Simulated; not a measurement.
# CdIn2Te4, RPBE: a self-consistent calculation at fixed positions

Program: an electronic-structure code (development build), plane waves with its own PAW datasets. The cell is a slab in vacuum. It was generated, and needn't be a real material.

## Input

Lengths are in Å, energies in eV and positions fractional. Keys for the starting density, mixing and convergence are left out.

```yaml
crystal:
  lattice:
    - [6.202072, 0.0, 0.0]
    - [3.273032, -6.710649, 0.0]
    - [0.0, 0.0, 17.120714]
  atoms:
    - { symbol: Cd, position: [0.959816, 0.07625, 0.079947] }
    - { symbol: In, position: [0.330974, 0.316608, 0.241453] }
    - { symbol: In, position: [0.65202, 0.698671, 0.166066] }
    - { symbol: Te, position: [0.236774, 0.983121, 0.212997] }
    - { symbol: Te, position: [0.536736, 0.400475, 0.111781] }
    - { symbol: Te, position: [0.843044, 0.794971, 0.034783] }
    - { symbol: Te, position: [0.949668, 0.605596, 0.285718] }
kpoints:
  mp_grid: { grid: [3, 3, 1], shift: [0.0, 0.5, 0.0] }
magnetization:
  spin_polarized: false
scf:
  occupations: { method: fermi_dirac }
  lower_state_search: "off"
hamiltonian:
  pseudopotentials: { kind: paw }
  xc: rpbe
basis:
  ecutwfc: 420
```

## Result

- Free energy: -47430.9872 eV per cell, -6775.8553 eV per atom (its zero depends on the PAW datasets)
- Energy extrapolated to zero smearing: -47430.9696 eV per cell
- Valence electrons: 110
- k-points at the start of the run: 5
- Spin: not polarised

Electrons near each atom are the smooth valence density's integral over a sphere (radii in Å: Cd 1.40, In 1.40, Te 1.40). The spheres may overlap, only waves up to 11 Å⁻¹ are summed, and the values aren't ionic charges.

| Atom | Electrons |
|---|---|
| Cd 1 | 18.77 |
| In 2 | 11.49 |
| In 3 | 11.58 |
| Te 4 | 14.18 |
| Te 5 | 14.15 |
| Te 6 | 14.14 |
| Te 7 | 14.25 |

Long-wave Fourier components of the smooth valence density, as its integral over the cell times exp(-iG·r), in electrons:

| h k l | d, Å | Re | Im |
|---|---|---|---|
| 0 0 1 | 17.121 | 51.8 | -77.2 |
| 0 0 2 | 8.560 | -18.3 | -48.6 |
| 0 1 0 | 6.711 | 3.28 | 7.83 |
| 0 1 1 | 6.248 | 15.3 | 6.47 |
| 0 1 -1 | 6.248 | 10.2 | -0.69 |
| 0 0 3 | 5.707 | -7.90 | -5.97 |
| 1 1 0 | 5.684 | -2.35 | 2.91 |
| 1 0 0 | 5.574 | 13.9 | 8.93 |
| 1 1 1 | 5.395 | 11.8 | 10.1 |
| 1 1 -1 | 5.395 | 19.1 | -4.56 |
| 1 0 1 | 5.301 | 1.86 | 12.3 |
| 1 0 -1 | 5.301 | 10.0 | 21.2 |
| 0 1 2 | 5.281 | 9.08 | -8.93 |
| 0 1 -2 | 5.281 | 17.6 | 13.1 |

This state isn't known to be the ground state.
